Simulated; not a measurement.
# CEu2NiO5, a composed functional: a self-consistent calculation at fixed positions

Program: an electronic-structure code (development build), plane waves with its own PAW datasets. The cell is a known structure type with other elements put in, at an estimated volume. It was generated, and needn't be a real material.

## Input

Lengths are in Å, energies in eV and positions fractional. Keys for the starting density, mixing and convergence are left out.

```yaml
crystal:
  lattice:
    - [0.0, 5.426851, 0.0]
    - [3.524093, 0.0, 0.0]
    - [1.762047, 2.713426, -5.335778]
  atoms:
    - { symbol: C, position: [0.0, 0.0, 0.0] }
    - { symbol: Eu, position: [0.7027, 0.2027, 0.5946] }
    - { symbol: Eu, position: [0.2973, 0.7973, 0.4054] }
    - { symbol: Ni, position: [0.5, 0.5, 0.0] }
    - { symbol: O, position: [0.112, 0.354, 0.292] }
    - { symbol: O, position: [0.596, 0.354, 0.292] }
    - { symbol: O, position: [0.888, 0.646, 0.708] }
    - { symbol: O, position: [0.404, 0.646, 0.708] }
    - { symbol: O, position: [0.5, 0.0, 0.0] }
kpoints:
  mp_grid: { grid: [4, 5, 4], shift: [0.0, 0.5, 0.5] }
magnetization:
  spin_polarized: false
scf:
  occupations: { method: fermi_dirac }
  lower_state_search: "off"
hamiltonian:
  pseudopotentials: { kind: paw }
  xc: { exchange: { pbe: 0.27, b88: 0.73 }, correlation: pbe }
basis:
  ecutwfc: 420
```

## Result

- Free energy: -26497.0557 eV per cell, -2944.1173 eV per atom (its zero depends on the PAW datasets)
- Energy extrapolated to zero smearing: -26496.4217 eV per cell
- Valence electrons: 86
- k-points at the start of the run: 26
- Spin: not polarised

Electrons near each atom are the smooth valence density's integral over a sphere (radii in Å: C 1.06, Eu 1.40, Ni 1.38, O 0.95). The spheres may overlap, only waves up to 11 Å⁻¹ are summed, and the values aren't ionic charges.

| Atom | Electrons |
|---|---|
| C 1 | 2.83 |
| Eu 2 | 15.30 |
| Eu 3 | 15.30 |
| Ni 4 | 18.95 |
| O 5 | 5.68 |
| O 6 | 5.68 |
| O 7 | 5.68 |
| O 8 | 5.68 |
| O 9 | 5.87 |

Long-wave Fourier components of the smooth valence density, as its integral over the cell times exp(-iG·r), in electrons:

| h k l | d, Å | Re | Im |
|---|---|---|---|
| 0 0 1 | 5.336 | -3.56 | 0.00 |
| 1 0 0 | 4.837 | -26.5 | 0.00 |
| 1 0 1 | 4.837 | -26.5 | 0.00 |
| 0 1 0 | 3.346 | -12.5 | 0.00 |
| 0 1 1 | 3.346 | -12.5 | 0.00 |
| 1 0 -1 | 2.975 | -0.10 | 0.00 |
| 1 0 2 | 2.975 | -0.10 | 0.00 |
| 1 1 1 | 2.956 | -7.12 | 0.00 |
| 1 -1 0 | 2.956 | -7.12 | 0.00 |
| 2 0 1 | 2.713 | 19.6 | 0.00 |
| 0 0 2 | 2.668 | 10.7 | 0.00 |
| 1 1 0 | 2.585 | 23.7 | 0.00 |
| 1 1 2 | 2.585 | 23.7 | 0.00 |
| 1 -1 1 | 2.585 | 23.7 | 0.00 |

This state isn't known to be the ground state.
